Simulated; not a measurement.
# NiV3N, HSE06: a self-consistent calculation at fixed positions

Program: an electronic-structure code (development build), plane waves with its own PAW datasets. The cell is a known structure type with other elements put in, at an estimated volume. It was generated, and needn't be a real material.

## Input

Lengths are in Å, energies in eV and positions fractional. Keys for the starting density, mixing and convergence are left out.

```yaml
crystal:
  lattice:
    - [3.868323, 0.0, 0.0]
    - [0.0, 3.868323, 0.0]
    - [0.0, 0.0, 3.868323]
  atoms:
    - { symbol: Ni, position: [0.0, 0.0, 0.0], spin: 2.0 }
    - { symbol: V, position: [0.0, 0.5, 0.5], spin: -2.0 }
    - { symbol: V, position: [0.5, 0.0, 0.5], spin: 2.0 }
    - { symbol: V, position: [0.5, 0.5, 0.0], spin: -2.0 }
    - { symbol: "N", position: [0.5, 0.5, 0.5], spin: 0.0 }
kpoints:
  mp_grid: { grid: [5, 5, 5], shift: [0, 0, 0] }
magnetization:
  spin_polarized: true
scf:
  occupations: { method: fermi_dirac }
hamiltonian:
  pseudopotentials: { kind: paw }
  xc: hse06
basis:
  ecutwfc: 420
```

## Result

- Free energy: -14957.6267 eV per cell, -2991.5253 eV per atom (its zero depends on the PAW datasets)
- Energy extrapolated to zero smearing: -14957.6067 eV per cell
- Valence electrons: 62
- k-points at the start of the run: 18
- Spin: collinear
- Total spin moment of the cell: about -1.2 μB

Electrons near each atom are the smooth valence density's integral over a sphere (radii in Å: Ni 1.38, V 1.40, N 1.02). The spheres may overlap, only waves up to 11 Å⁻¹ are summed, and the values aren't ionic charges. The spin moments are the program's own, from other spheres that don't overlap.

| Atom | Electrons | Spin moment, μB |
|---|---|---|
| Ni 1 | 17.81 | -0.20 |
| V 2 | 12.80 | -0.94 |
| V 3 | 12.81 | 1.10 |
| V 4 | 12.80 | -0.94 |
| N 5 | 5.42 | 0.02 |

Long-wave Fourier components of the smooth valence density, as its integral over the cell times exp(-iG·r), in electrons:

| h k l | d, Å | Re | Im |
|---|---|---|---|
| 0 0 1 | 3.868 | 1.54 | 0.00 |
| 0 1 0 | 3.868 | 1.57 | 0.00 |
| 1 0 0 | 3.868 | 1.54 | 0.00 |
| 0 1 1 | 2.735 | 8.40 | 0.00 |
| 0 1 -1 | 2.735 | 8.40 | 0.00 |
| 1 0 1 | 2.735 | 8.40 | 0.00 |
| 1 0 -1 | 2.735 | 8.40 | 0.00 |
| 1 1 0 | 2.735 | 8.40 | 0.00 |
| 1 -1 0 | 2.735 | 8.40 | 0.00 |
| 1 1 1 | 2.233 | 28.0 | 0.00 |
| 1 1 -1 | 2.233 | 28.0 | 0.00 |
| 1 -1 1 | 2.233 | 28.0 | 0.00 |
| 1 -1 -1 | 2.233 | 28.0 | 0.00 |
| 0 0 2 | 1.934 | 28.5 | 0.00 |

This state isn't known to be the ground state. A hybrid can settle in a wrong state on a partly filled d or f shell, so these values are doubtful.
